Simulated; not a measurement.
# Ga2Na2As4K4, PBE: a self-consistent calculation at fixed positions

Program: an electronic-structure code (development build), plane waves with its own PAW datasets. The cell matches entry 8104487 of the Crystallography Open Database, at 1.030 times its volume per atom.

## Input

Lengths are in Å, energies in eV and positions fractional. Keys for the starting density, mixing and convergence are left out.

```yaml
crystal:
  lattice:
    - [0.0, 0.0, 6.639624]
    - [6.800726, 0.0, 0.0]
    - [3.400363, 7.478819, -3.319812]
  atoms:
    - { symbol: Ga, position: [0.75, 0.5, 1.0] }
    - { symbol: Ga, position: [0.25, 0.5, 0.0] }
    - { symbol: Na, position: [0.25, 0.0, 0.0] }
    - { symbol: Na, position: [0.75, 0.0, 0.0] }
    - { symbol: As, position: [0.59463, 0.60684, 0.18926] }
    - { symbol: As, position: [0.40537, 0.39316, 0.81074] }
    - { symbol: As, position: [0.90537, 0.7961, 0.81074] }
    - { symbol: As, position: [0.09463, 0.2039, 0.18926] }
    - { symbol: K, position: [0.82584, 0.41583, 0.65168] }
    - { symbol: K, position: [0.17416, 0.58417, 0.34832] }
    - { symbol: K, position: [0.67416, 0.06751, 0.34832] }
    - { symbol: K, position: [0.32584, 0.93249, 0.65168] }
kpoints:
  mp_grid: { grid: [3, 3, 3], shift: [0.0, 0.0, 0.5] }
magnetization:
  spin_polarized: false
scf:
  occupations: { method: fermi_dirac }
  lower_state_search: "off"
hamiltonian:
  pseudopotentials: { kind: paw }
  xc: pbe
basis:
  ecutwfc: 420
```

## Result

- Free energy: -36120.6387 eV per cell, -3010.0532 eV per atom (its zero depends on the PAW datasets)
- Energy extrapolated to zero smearing: -36120.6376 eV per cell
- Valence electrons: 140
- k-points at the start of the run: 8
- Spin: not polarised

Electrons near each atom are the smooth valence density's integral over a sphere (radii in Å: Ga 1.40, Na 1.40, As 1.40, K 1.40). The spheres may overlap, only waves up to 11 Å⁻¹ are summed, and the values aren't ionic charges.

| Atom | Electrons |
|---|---|
| Ga 1 | 12.00 |
| Ga 2 | 12.00 |
| Na 3 | 8.33 |
| Na 4 | 8.33 |
| As 5 | 14.07 |
| As 6 | 14.07 |
| As 7 | 14.07 |
| As 8 | 14.07 |
| K 9 | 7.83 |
| K 10 | 7.83 |
| K 11 | 7.83 |
| K 12 | 7.83 |

Long-wave Fourier components of the smooth valence density, as its integral over the cell times exp(-iG·r), in electrons:

| h k l | d, Å | Re | Im |
|---|---|---|---|
| 0 0 1 | 7.479 | 43.6 | 0.00 |
| 0 1 0 | 6.191 | -20.0 | 0.00 |
| 0 1 1 | 6.191 | -20.0 | 0.00 |
| 0 1 2 | 4.021 | -3.89 | 0.00 |
| 0 1 -1 | 4.021 | -3.89 | 0.00 |
| 1 1 1 | 4.010 | -22.0 | 0.00 |
| 1 1 -1 | 4.010 | 22.0 | 0.00 |
| 1 -1 0 | 4.010 | 22.0 | 0.00 |
| 1 -1 -2 | 4.010 | -22.0 | 0.00 |
| 0 0 2 | 3.739 | -6.71 | 0.00 |
| 0 2 1 | 3.400 | -24.8 | 0.00 |
| 2 0 -1 | 3.320 | 32.5 | 0.00 |
| 0 2 0 | 3.095 | 31.2 | 0.00 |
| 0 2 2 | 3.095 | 31.2 | 0.00 |

This state isn't known to be the ground state.
